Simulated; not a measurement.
# P4Sc6O16, r2SCAN: a self-consistent calculation at fixed positions

Program: an electronic-structure code (development build), plane waves with its own PAW datasets. The cell is a slab in vacuum. It was generated, and needn't be a real material.

## Input

Lengths are in Å, energies in eV and positions fractional. Keys for the starting density, mixing and convergence are left out.

```yaml
crystal:
  lattice:
    - [5.232106, 0.0, 0.0]
    - [-2.958674, -6.582229, 0.0]
    - [0.0, 0.0, 24.58512634]
  atoms:
    - { symbol: P, position: [0.21196, 0.310136, 0.41046797] }
    - { symbol: P, position: [0.811716, 0.491659, 0.58312244] }
    - { symbol: P, position: [0.46761, 0.831749, 0.37954321] }
    - { symbol: P, position: [0.074831, 0.012833, 0.55268248] }
    - { symbol: Sc, position: [0.650246, 0.169556, 0.48211907] }
    - { symbol: Sc, position: [0.242394, 0.345901, 0.65426251] }
    - { symbol: Sc, position: [0.933472, 0.754177, 0.44532586] }
    - { symbol: Sc, position: [0.536297, 0.931047, 0.61770861] }
    - { symbol: Sc, position: [0.752861, 0.39581, 0.3457375] }
    - { symbol: Sc, position: [0.355652, 0.578698, 0.5171854] }
    - { symbol: O, position: [0.105008, 0.107851, 0.4238584] }
    - { symbol: O, position: [0.714246, 0.291259, 0.59568688] }
    - { symbol: O, position: [0.572268, 0.036707, 0.36759171] }
    - { symbol: O, position: [0.175371, 0.225624, 0.53971353] }
    - { symbol: O, position: [0.038804, 0.409964, 0.43172082] }
    - { symbol: O, position: [0.640298, 0.591171, 0.60562279] }
    - { symbol: O, position: [0.208773, 0.327619, 0.35622999] }
    - { symbol: O, position: [0.822037, 0.508531, 0.52860501] }
    - { symbol: O, position: [0.485207, 0.412847, 0.43338903] }
    - { symbol: O, position: [0.084198, 0.589424, 0.60546762] }
    - { symbol: O, position: [0.641798, 0.735047, 0.35738793] }
    - { symbol: O, position: [0.246347, 0.915199, 0.53112624] }
    - { symbol: O, position: [0.187944, 0.735705, 0.35705444] }
    - { symbol: O, position: [0.797754, 0.916296, 0.52999532] }
    - { symbol: O, position: [0.469219, 0.819333, 0.43675787] }
    - { symbol: O, position: [0.072676, 0.997242, 0.60624576] }
kpoints:
  mp_grid: { grid: [4, 3, 1], shift: [0.0, 0.0, 0.0] }
magnetization:
  spin_polarized: false
scf:
  occupations: { method: cold, width: 0.0552 }
  lower_state_search: "off"
hamiltonian:
  pseudopotentials: { kind: paw }
  xc: r2scan
efield:
  axis: 3
  dipole_correction: true
basis:
  ecutwfc: 500
```

## Result

- Free energy: -24984.3093 eV per cell, -960.9350 eV per atom (its zero depends on the PAW datasets)
- Energy extrapolated to zero smearing: -24984.3066 eV per cell
- Valence electrons: 182
- k-points at the start of the run: 7
- Spin: not polarised

Electrons near each atom are the smooth valence density's integral over a sphere (radii in Å: P 1.39, Sc 1.40, O 0.95). The spheres may overlap, only waves up to 11 Å⁻¹ are summed, and the values aren't ionic charges.

| Atom | Electrons |
|---|---|
| P 1 | 13.16 |
| P 2 | 13.28 |
| P 3 | 12.50 |
| P 4 | 12.90 |
| Sc 5 | 9.14 |
| Sc 6 | 9.14 |
| Sc 7 | 9.18 |
| Sc 8 | 9.18 |
| Sc 9 | 9.07 |
| Sc 10 | 9.25 |
| O 11 | 6.13 |
| O 12 | 6.16 |
| O 13 | 6.10 |
| O 14 | 6.05 |
| O 15 | 6.03 |
| O 16 | 6.01 |
| O 17 | 6.16 |
| O 18 | 6.19 |
| O 19 | 6.06 |
| O 20 | 6.07 |
| O 21 | 5.98 |
| O 22 | 6.05 |
| O 23 | 6.00 |
| O 24 | 6.06 |
| O 25 | 6.09 |
| O 26 | 6.20 |

Long-wave Fourier components of the smooth valence density, as its integral over the cell times exp(-iG·r), in electrons:

| h k l | d, Å | Re | Im |
|---|---|---|---|
| 0 0 1 | 24.585 | -148 | -7.52 |
| 0 0 2 | 12.293 | 69.0 | 7.51 |
| 0 0 3 | 8.195 | 6.13 | 0.94 |
| 0 1 0 | 6.582 | -8.24 | -2.55 |
| 0 1 1 | 6.358 | 7.33 | 2.69 |
| 0 1 -1 | 6.358 | 1.55 | -1.71 |
| 0 0 4 | 6.146 | -39.6 | -10.5 |
| 0 1 2 | 5.803 | 0.93 | 0.68 |
| 0 1 -2 | 5.803 | 5.57 | 5.79 |
| 0 1 3 | 5.132 | -8.98 | -3.06 |
| 0 1 -3 | 5.132 | -5.90 | -5.07 |
| 1 -1 0 | 4.945 | -0.78 | 4.93 |
| 0 0 5 | 4.917 | 28.9 | 12.0 |
| 1 -1 1 | 4.848 | 0.02 | 3.43 |

This state isn't known to be the ground state.
